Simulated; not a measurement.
# Li4Mg2Pb2, a composed functional: a self-consistent calculation at fixed positions

Program: an electronic-structure code (development build), plane waves with its own PAW datasets. The cell is a known structure type with other elements put in, then strained and with its atoms displaced. It was generated, and needn't be a real material.

## Input

Lengths are in Å, energies in eV and positions fractional. Keys for the starting density, mixing and convergence are left out.

```yaml
crystal:
  lattice:
    - [4.763738, -0.061576, 0.036629]
    - [-2.435195, 3.992444, 0.034973]
    - [0.072906, 0.122473, 9.439545]
  atoms:
    - { symbol: Li, position: [0.297352, 0.647245, 0.594668] }
    - { symbol: Li, position: [0.661147, 0.334906, 0.077569] }
    - { symbol: Li, position: [0.294523, 0.626719, 0.910274] }
    - { symbol: Li, position: [0.651263, 0.348824, 0.43009] }
    - { symbol: Mg, position: [0.984945, 0.987201, 0.239475] }
    - { symbol: Mg, position: [0.028717, 0.007421, 0.750868] }
    - { symbol: Pb, position: [0.297597, 0.609388, 0.270657] }
    - { symbol: Pb, position: [0.686583, 0.354668, 0.766306] }
kpoints:
  mp_grid: { grid: [5, 5, 2], shift: [0.0, 0.0, 0.5] }
magnetization:
  spin_polarized: false
scf:
  occupations: { method: fermi_dirac }
  lower_state_search: "off"
hamiltonian:
  pseudopotentials: { kind: paw }
  xc: { exchange: r2scan, correlation: pbe }
basis:
  ecutwfc: 500
```

## Result

- Free energy: -28513.1127 eV per cell, -3564.1391 eV per atom (its zero depends on the PAW datasets)
- Energy extrapolated to zero smearing: -28513.0977 eV per cell
- Valence electrons: 60
- k-points at the start of the run: 25
- Spin: not polarised

Electrons near each atom are the smooth valence density's integral over a sphere (radii in Å: Li 1.40, Mg 1.40, Pb 1.40). The spheres may overlap, only waves up to 11 Å⁻¹ are summed, and the values aren't ionic charges.

| Atom | Electrons |
|---|---|
| Li 1 | 2.52 |
| Li 2 | 2.48 |
| Li 3 | 2.53 |
| Li 4 | 2.48 |
| Mg 5 | 9.05 |
| Mg 6 | 9.05 |
| Pb 7 | 12.28 |
| Pb 8 | 12.33 |

Long-wave Fourier components of the smooth valence density, as the integral over the cell of the density times exp(-iG·r), in electrons:

| h k l | d, Å | Re | Im |
|---|---|---|---|
| 0 0 1 | 9.436 | 0.31 | 0.60 |
| 0 0 2 | 4.718 | -33.1 | 3.78 |
| 1 -1 0 | 4.130 | 3.20 | -0.75 |
| 1 0 0 | 4.034 | 5.43 | -1.54 |
| 0 1 0 | 3.960 | -2.75 | -1.60 |
| 1 -1 -1 | 3.784 | -13.8 | -0.03 |
| 1 -1 1 | 3.783 | 14.7 | -3.30 |
| 1 0 1 | 3.746 | -10.9 | 1.47 |
| 0 1 1 | 3.687 | 11.6 | -0.60 |
| 1 0 -1 | 3.673 | 11.9 | 2.57 |
| 0 1 -1 | 3.617 | -9.67 | -2.58 |
| 0 0 3 | 3.145 | -1.04 | -0.36 |
| 1 0 2 | 3.108 | -9.97 | -0.81 |
| 1 -1 -2 | 3.108 | -8.76 | 1.71 |

This state isn't known to be the ground state.
